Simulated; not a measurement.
# F7Li2IAu2, PBE: a self-consistent calculation at fixed positions

Program: an electronic-structure code (development build), plane waves with its own PAW datasets. The cell is a crystal's, with a point defect. It was generated, and needn't be a real material.

## Input

Lengths are in Å, energies in eV and positions fractional. Keys for the starting density, mixing and convergence are left out.

```yaml
crystal:
  lattice:
    - [0.05804, 5.682768, 0.041912]
    - [5.919703, -2.781298, -0.003452]
    - [2.485837, -0.012643, -5.236374]
  atoms:
    - { symbol: F, position: [0.193934, 0.223181, 0.813579] }
    - { symbol: F, position: [0.976817, 0.782985, 0.677882] }
    - { symbol: F, position: [0.80936, 0.783615, 0.161479] }
    - { symbol: F, position: [0.013152, 0.209085, 0.322996] }
    - { symbol: Li, position: [0.989306, 0.989942, 0.745588] }
    - { symbol: Li, position: [0.006141, 0.000391, 0.253382] }
    - { symbol: F, position: [0.437187, 0.775338, 0.543417] }
    - { symbol: F, position: [0.670719, 0.210936, 0.957921] }
    - { symbol: F, position: [0.558016, 0.225063, 0.440046] }
    - { symbol: I, position: [0.346523, 0.798333, 0.031426] }
    - { symbol: Au, position: [0.502549, 0.501461, 0.506809] }
    - { symbol: Au, position: [0.993922, 0.500384, 0.003574] }
kpoints:
  mp_grid: { grid: [4, 4, 4], shift: [0.5, 0.5, 0.5] }
magnetization:
  spin_polarized: false
scf:
  occupations: { method: gaussian, width: 0.0555 }
  lower_state_search: "off"
hamiltonian:
  pseudopotentials: { kind: paw }
  xc: pbe
basis:
  ecutwfc: 420
```

## Result

- Free energy: -39874.3816 eV per cell, -3322.8651 eV per atom (its zero depends on the PAW datasets)
- Energy extrapolated to zero smearing: -39874.3792 eV per cell
- Valence electrons: 110
- k-points at the start of the run: 32
- Spin: not polarised

Electrons near each atom are the smooth valence density's integral over a sphere (radii in Å: F 0.96, Li 1.40, I 1.40, Au 1.40). The spheres may overlap, only waves up to 11 Å⁻¹ are summed, and the values aren't ionic charges.

| Atom | Electrons |
|---|---|
| F 1 | 6.69 |
| F 2 | 6.72 |
| F 3 | 6.69 |
| F 4 | 6.71 |
| Li 5 | 5.45 |
| Li 6 | 5.22 |
| F 7 | 6.60 |
| F 8 | 6.65 |
| F 9 | 6.58 |
| I 10 | 15.35 |
| Au 11 | 17.63 |
| Au 12 | 18.03 |

Long-wave Fourier components of the smooth valence density, as its integral over the cell times exp(-iG·r), in electrons:

| h k l | d, Å | Re | Im |
|---|---|---|---|
| 0 1 0 | 5.380 | -13.8 | 7.38 |
| 0 0 1 | 5.243 | 7.71 | -0.91 |
| 1 0 0 | 5.076 | -0.90 | -4.59 |
| 1 -1 0 | 4.974 | -4.20 | 1.68 |
| 0 1 1 | 4.957 | 3.20 | 6.10 |
| 1 -1 -1 | 4.059 | -42.1 | -0.98 |
| 1 0 1 | 4.047 | 32.6 | -3.38 |
| 1 0 -1 | 3.346 | 16.9 | -3.24 |
| 1 -1 1 | 3.281 | -25.7 | 3.19 |
| 1 1 1 | 3.189 | -25.4 | -4.40 |
| 0 1 -1 | 3.144 | 2.66 | 6.04 |
| 1 -2 -1 | 3.144 | 23.2 | 5.96 |
| 1 1 0 | 3.067 | 8.54 | -4.32 |
| 1 -2 0 | 3.000 | 3.21 | 5.18 |

This state isn't known to be the ground state.
